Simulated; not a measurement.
# Cl8Zr2, a composed functional: a self-consistent calculation at fixed positions

Program: an electronic-structure code (development build), plane waves with its own PAW datasets. The cell is disordered. It was generated, and needn't be a real material.

## Input

Lengths are in Å, energies in eV and positions fractional. Keys for the starting density, mixing and convergence are left out.

```yaml
crystal:
  lattice:
    - [6.239227, -0.160619, 0.369746]
    - [1.150963, 6.791038, 0.580154]
    - [0.422992, 0.655194, 7.053784]
  atoms:
    - { symbol: Cl, position: [0.887742, 0.214941, 0.65287] }
    - { symbol: Cl, position: [0.506054, 0.450539, 0.788097] }
    - { symbol: Cl, position: [0.108314, 0.593983, 0.220093] }
    - { symbol: Cl, position: [0.10011, 0.657574, 0.60847] }
    - { symbol: Zr, position: [0.385616, 0.914729, 0.896307] }
    - { symbol: Zr, position: [0.659273, 0.879804, 0.375611] }
    - { symbol: Cl, position: [0.413763, 0.333723, 0.445744] }
    - { symbol: Cl, position: [0.683166, 0.504465, 0.124118] }
    - { symbol: Cl, position: [0.083803, 0.353134, 0.9396] }
    - { symbol: Cl, position: [0.118709, 0.104148, 0.308384] }
kpoints:
  mp_grid: { grid: [3, 3, 3], shift: [0.5, 0.5, 0.0] }
magnetization:
  spin_polarized: false
scf:
  occupations: { method: fermi_dirac, width: 0.04 }
  lower_state_search: "off"
hamiltonian:
  pseudopotentials: { kind: paw }
  xc: { exchange: { b88: 0.88, slater: 0.12 }, correlation: pbesol }
basis:
  ecutwfc: 420
```

## Result

- Free energy: -17000.8201 eV per cell, -1700.0820 eV per atom (its zero depends on the PAW datasets)
- Energy extrapolated to zero smearing: -17000.7758 eV per cell
- Valence electrons: 80
- k-points at the start of the run: 14
- Spin: not polarised

Electrons near each atom are the smooth valence density's integral over a sphere (radii in Å: Cl 1.28, Zr 1.40). The spheres may overlap, only waves up to 11 Å⁻¹ are summed, and the values aren't ionic charges.

| Atom | Electrons |
|---|---|
| Cl 1 | 5.99 |
| Cl 2 | 6.00 |
| Cl 3 | 6.00 |
| Cl 4 | 6.01 |
| Zr 5 | 9.44 |
| Zr 6 | 9.44 |
| Cl 7 | 6.00 |
| Cl 8 | 6.01 |
| Cl 9 | 5.97 |
| Cl 10 | 6.00 |

Long-wave Fourier components of the smooth valence density, as the integral over the cell of the density times exp(-iG·r), in electrons:

| h k l | d, Å | Re | Im |
|---|---|---|---|
| 0 0 1 | 6.946 | -2.86 | -1.95 |
| 0 1 0 | 6.739 | -5.47 | -1.32 |
| 1 0 0 | 6.159 | -2.14 | -6.09 |
| 0 1 1 | 5.309 | -0.38 | -1.21 |
| 1 1 0 | 4.866 | -4.69 | -4.22 |
| 1 0 1 | 4.833 | 1.57 | -7.31 |
| 0 1 -1 | 4.471 | -9.04 | 2.61 |
| 1 0 -1 | 4.412 | -6.07 | -1.81 |
| 1 1 1 | 4.410 | 1.76 | -6.76 |
| 1 -1 0 | 4.282 | -2.60 | 5.15 |
| 1 -1 -1 | 3.720 | -5.68 | 4.26 |
| 1 1 -1 | 3.664 | -3.87 | -22.9 |
| 1 -1 1 | 3.575 | -6.28 | -11.3 |
| 0 0 2 | 3.473 | -3.14 | 9.09 |

This state isn't known to be the ground state.
